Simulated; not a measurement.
# Ga, PBE: a self-consistent calculation at fixed positions

Program: an electronic-structure code (development build), plane waves with its own PAW datasets. The system is an isolated atom, molecule or cluster in a periodic box.

## Input

Lengths are in Å, energies in eV and positions fractional. Keys for the starting density, mixing and convergence are left out.

```yaml
crystal:
  lattice:
    - [5.938832, 0.0, 0.0]
    - [0.0, 9.63589, 0.0]
    - [0.0, 0.0, 5.748806]
  atoms:
    - { symbol: Ga, position: [0.956041, 0.55622, 0.87398] }
kpoints:
  mp_grid: { grid: [1, 1, 1], shift: [0.0, 0.0, 0.0] }
magnetization:
  spin_polarized: false
scf:
  occupations: { method: fermi_dirac }
  lower_state_search: "off"
hamiltonian:
  pseudopotentials: { kind: paw }
  xc: pbe
basis:
  ecutwfc: 420
```

## Result

- Free energy: -3780.4543 eV per cell, -3780.4543 eV per atom (its zero depends on the PAW datasets)
- Energy extrapolated to zero smearing: -3780.3660 eV per cell
- Valence electrons: 13
- k-points at the start of the run: 1
- Spin: not polarised

Electrons near each atom are the smooth valence density's integral over a sphere (radii in Å: Ga 1.40). The spheres may overlap, only waves up to 11 Å⁻¹ are summed, and the values aren't ionic charges.

| Atom | Electrons |
|---|---|
| Ga 1 | 11.46 |

Long-wave Fourier components of the smooth valence density, as its integral over the cell times exp(-iG·r), in electrons:

| h k l | d, Å | Re | Im |
|---|---|---|---|
| 0 1 0 | 9.636 | -11.4 | 4.22 |
| 1 0 0 | 5.939 | 11.1 | 3.16 |
| 0 0 1 | 5.749 | 8.08 | 8.19 |
| 1 1 0 | 5.056 | -11.0 | 0.85 |
| 1 -1 0 | 5.056 | -8.93 | -6.51 |
| 0 1 1 | 4.937 | -9.95 | -4.67 |
| 0 1 -1 | 4.937 | -4.54 | 10.0 |
| 0 2 0 | 4.818 | 8.03 | -6.85 |
| 1 0 1 | 4.131 | 5.06 | 9.20 |
| 1 0 -1 | 4.131 | 9.14 | -5.18 |
| 1 1 1 | 3.796 | -7.65 | -6.63 |
| 1 1 -1 | 3.796 | -6.53 | 7.73 |
| 1 -1 1 | 3.796 | -1.51 | -10.0 |
| 1 -1 -1 | 3.796 | -9.99 | 1.64 |

This state isn't known to be the ground state.
